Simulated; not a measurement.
# Y6Ge6Co4, r2SCAN: a self-consistent calculation at fixed positions

Program: an electronic-structure code (development build), plane waves with its own PAW datasets. The cell is a known structure type with other elements put in, at an estimated volume. It was generated, and needn't be a real material.

## Input

Lengths are in Å, energies in eV and positions fractional. Keys for the starting density, mixing and convergence are left out.

```yaml
crystal:
  lattice:
    - [4.2439, 0.0, 0.0]
    - [2.12195, -5.166985, 0.0]
    - [0.0, 0.0, -13.781748]
  atoms:
    - { symbol: "Y", position: [0.141, 0.718, 0.75] }
    - { symbol: "Y", position: [0.859, 0.282, 0.25] }
    - { symbol: Ge, position: [0.85, 0.3, 0.75] }
    - { symbol: Ge, position: [0.15, 0.7, 0.25] }
    - { symbol: Ge, position: [0.1203, 0.7594, 0.9596] }
    - { symbol: Ge, position: [0.8797, 0.2406, 0.4596] }
    - { symbol: Ge, position: [0.8797, 0.2406, 0.0404] }
    - { symbol: Ge, position: [0.1203, 0.7594, 0.5404] }
    - { symbol: "Y", position: [0.417, 0.166, 0.8895] }
    - { symbol: "Y", position: [0.583, 0.834, 0.3895] }
    - { symbol: "Y", position: [0.583, 0.834, 0.1105] }
    - { symbol: "Y", position: [0.417, 0.166, 0.6105] }
    - { symbol: Co, position: [0.7099, 0.5802, 0.9055] }
    - { symbol: Co, position: [0.2901, 0.4198, 0.4055] }
    - { symbol: Co, position: [0.2901, 0.4198, 0.0945] }
    - { symbol: Co, position: [0.7099, 0.5802, 0.5945] }
kpoints:
  mp_grid: { grid: [5, 4, 2], shift: [0.5, 0.0, 0.0] }
magnetization:
  spin_polarized: false
scf:
  occupations: { method: fermi_dirac, width: 0.1013 }
  lower_state_search: "off"
hamiltonian:
  pseudopotentials: { kind: paw }
  xc: r2scan
basis:
  ecutwfc: 500
```

## Result

- Free energy: -69513.1050 eV per cell, -4344.5691 eV per atom (its zero depends on the PAW datasets)
- Energy extrapolated to zero smearing: -69512.9260 eV per cell
- Valence electrons: 218
- k-points at the start of the run: 22
- Spin: not polarised

Electrons near each atom are the smooth valence density's integral over a sphere (radii in Å: Y 1.40, Ge 1.40, Co 1.39). The spheres may overlap, only waves up to 11 Å⁻¹ are summed, and the values aren't ionic charges.

| Atom | Electrons |
|---|---|
| Y 1 | 8.87 |
| Y 2 | 8.87 |
| Ge 3 | 13.24 |
| Ge 4 | 13.24 |
| Ge 5 | 13.24 |
| Ge 6 | 13.24 |
| Ge 7 | 13.24 |
| Ge 8 | 13.24 |
| Y 9 | 8.91 |
| Y 10 | 8.91 |
| Y 11 | 8.91 |
| Y 12 | 8.91 |
| Co 13 | 16.79 |
| Co 14 | 16.79 |
| Co 15 | 16.79 |
| Co 16 | 16.79 |

Long-wave Fourier components of the smooth valence density, as its integral over the cell times exp(-iG·r), in electrons:

| h k l | d, Å | Re | Im |
|---|---|---|---|
| 0 0 2 | 6.891 | 31.3 | 0.00 |
| 0 1 0 | 5.167 | -45.0 | 0.00 |
| 0 1 1 | 4.838 | -3.49 | 0.00 |
| 0 1 -1 | 4.838 | 3.49 | 0.00 |
| 0 1 2 | 4.134 | -4.04 | 0.00 |
| 0 1 -2 | 4.134 | -4.04 | 0.00 |
| 1 0 0 | 3.926 | 16.1 | 0.00 |
| 1 1 0 | 3.926 | 16.1 | 0.00 |
| 1 0 1 | 3.776 | -22.0 | 0.00 |
| 1 0 -1 | 3.776 | 22.0 | 0.00 |
| 1 1 1 | 3.776 | 22.0 | 0.00 |
| 1 1 -1 | 3.776 | -22.0 | 0.00 |
| 0 0 4 | 3.445 | -6.64 | 0.00 |
| 0 1 3 | 3.433 | -44.2 | 0.00 |

This state isn't known to be the ground state.
